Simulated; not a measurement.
# Er4Pt4, PBE +U: a self-consistent calculation at fixed positions

Program: an electronic-structure code (development build), plane waves with its own PAW datasets. The cell is a known structure type with other elements put in, at an estimated volume. It was generated, and needn't be a real material.

## Input

Lengths are in Å, energies in eV and positions fractional. Keys for the starting density, mixing and convergence are left out.

```yaml
crystal:
  lattice:
    - [6.90539696, 0.0, 0.0]
    - [0.0, 4.42110842, 0.0]
    - [0.0, 0.0, 5.47862956]
  atoms:
    - { symbol: Er, position: [0.0334, 0.25, 0.662] }
    - { symbol: Er, position: [0.4666, 0.75, 0.162] }
    - { symbol: Er, position: [0.5334, 0.25, 0.838] }
    - { symbol: Er, position: [0.9666, 0.75, 0.338] }
    - { symbol: Pt, position: [0.177, 0.25, 0.148] }
    - { symbol: Pt, position: [0.323, 0.75, 0.648] }
    - { symbol: Pt, position: [0.677, 0.25, 0.352] }
    - { symbol: Pt, position: [0.823, 0.75, 0.852] }
kpoints:
  mp_grid: { grid: [3, 4, 4], shift: [0.5, 0.5, 0.0] }
magnetization:
  spin_polarized: true
scf:
  occupations: { method: fermi_dirac, width: 0.0414 }
hamiltonian:
  pseudopotentials: { kind: paw }
  xc: pbe
  hubbard: { projectors: atomic, sites: [{ species: Er, l: f, u_eff: 6.45 }] }
basis:
  ecutwfc: 420
```

## Result

- Free energy: -98443.4239 eV per cell, -12305.4280 eV per atom (its zero depends on the PAW datasets)
- Energy extrapolated to zero smearing: -98443.4151 eV per cell
- Valence electrons: 160
- k-points at the start of the run: 24 (the crystal's symmetry wasn't imposed)
- Spin: collinear
- Total spin moment of the cell: about 12.2 μB

Electrons near each atom are the smooth valence density's integral over a sphere (radii in Å: Er 1.40, Pt 1.40). The spheres may overlap, only waves up to 11 Å⁻¹ are summed, and the values aren't ionic charges. The spin moments are the program's own, from other spheres that don't overlap.

| Atom | Electrons | Spin moment, μB |
|---|---|---|
| Er 1 | 20.03 | 3.02 |
| Er 2 | 20.03 | 3.02 |
| Er 3 | 20.03 | 3.02 |
| Er 4 | 20.03 | 3.02 |
| Pt 5 | 17.02 | -0.02 |
| Pt 6 | 17.02 | -0.02 |
| Pt 7 | 17.02 | -0.02 |
| Pt 8 | 17.02 | -0.02 |

Long-wave Fourier components of the smooth valence density, as its integral over the cell times exp(-iG·r), in electrons:

| h k l | d, Å | Re | Im |
|---|---|---|---|
| 1 0 1 | 4.292 | -20.8 | 0.00 |
| 1 0 -1 | 4.292 | -20.8 | 0.00 |
| 2 0 0 | 3.453 | 27.3 | 0.00 |
| 0 1 1 | 3.441 | 13.8 | 0.00 |
| 0 1 -1 | 3.441 | -13.8 | 0.00 |
| 1 1 1 | 3.079 | -17.5 | 0.00 |
| 1 1 -1 | 3.079 | -17.5 | 0.00 |
| 1 -1 1 | 3.079 | 17.5 | 0.00 |
| 1 -1 -1 | 3.079 | 17.5 | 0.00 |
| 2 0 1 | 2.921 | -7.35 | 0.00 |
| 2 0 -1 | 2.921 | 7.35 | 0.00 |
| 0 0 2 | 2.739 | -35.4 | 0.00 |
| 2 1 0 | 2.721 | -53.0 | 0.00 |
| 2 -1 0 | 2.721 | 53.0 | 0.00 |

This state isn't known to be the ground state. An open f shell has many self-consistent states, and a run often ends in a higher one.
